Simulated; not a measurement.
# NaO2Rh, PBE0: a self-consistent calculation at fixed positions

Program: an electronic-structure code (development build), plane waves with its own PAW datasets. The cell is strained, with displaced atoms. It was generated, and needn't be a real material.

## Input

Lengths are in Å, energies in eV and positions fractional. Keys for the starting density, mixing and convergence are left out.

```yaml
crystal:
  lattice:
    - [2.943422, -0.002816, 0.023171]
    - [-1.47415, 2.649214, -0.031832]
    - [0.040349, -1.804271, 5.23908]
  atoms:
    - { symbol: Na, position: [0.050693, 0.093087, 0.01523], spin: 0.0 }
    - { symbol: O, position: [0.262415, 0.509165, 0.73444], spin: 0.0 }
    - { symbol: O, position: [0.843243, 0.524171, 0.290951], spin: 0.0 }
    - { symbol: Rh, position: [0.488412, 0.915125, 0.499366], spin: 1.0 }
kpoints:
  mp_grid: { grid: [4, 4, 2], shift: [0, 0, 0] }
magnetization:
  spin_polarized: true
scf:
  occupations: { method: fermi_dirac }
hamiltonian:
  pseudopotentials: { kind: paw }
  xc: pbe0
basis:
  ecutwfc: 420
```

## Result

The hybrid ran on the mesh above. Its free energy and density were then corrected to a 7×7×4 mesh, by adding the change that a PBE run showed between the two meshes.

- Free energy: -9024.3271 eV per cell, -2256.0818 eV per atom (its zero depends on the PAW datasets)
- Valence electrons: 38
- k-points at the start of the run: 20
- Spin: collinear, with every site's spin moment under 0.01 μB

Electrons near each atom are the smooth valence density's integral over a sphere (radii in Å: Na 1.40, O 0.95, Rh 1.40). The spheres may overlap, only waves up to 11 Å⁻¹ are summed, and the values aren't ionic charges.

| Atom | Electrons |
|---|---|
| Na 1 | 8.82 |
| O 2 | 5.72 |
| O 3 | 5.82 |
| Rh 4 | 16.78 |

Long-wave Fourier components of the smooth valence density, as the integral over the cell of the density times exp(-iG·r), in electrons:

| h k l | d, Å | Re | Im |
|---|---|---|---|
| 0 0 1 | 5.225 | -8.30 | -0.62 |
| 0 1 -1 | 2.617 | -1.45 | -7.68 |
| 0 0 2 | 2.612 | 7.97 | 0.11 |
| 1 0 0 | 2.539 | -1.29 | -3.21 |
| 1 -1 0 | 2.532 | -3.75 | 6.02 |
| 0 1 0 | 2.497 | 5.01 | 1.98 |
| 1 -1 1 | 2.461 | 7.10 | -0.69 |
| 1 0 -1 | 2.438 | 7.26 | 1.17 |
| 0 1 -2 | 2.209 | 18.5 | 2.02 |
| 1 0 1 | 2.155 | 18.1 | -4.13 |
| 1 -1 -1 | 2.131 | 18.2 | -2.30 |
| 1 -1 2 | 2.010 | 2.18 | 2.20 |
| 0 1 1 | 2.008 | -0.36 | -7.07 |
| 1 0 -2 | 1.982 | -0.88 | -1.22 |

This state isn't known to be the ground state.
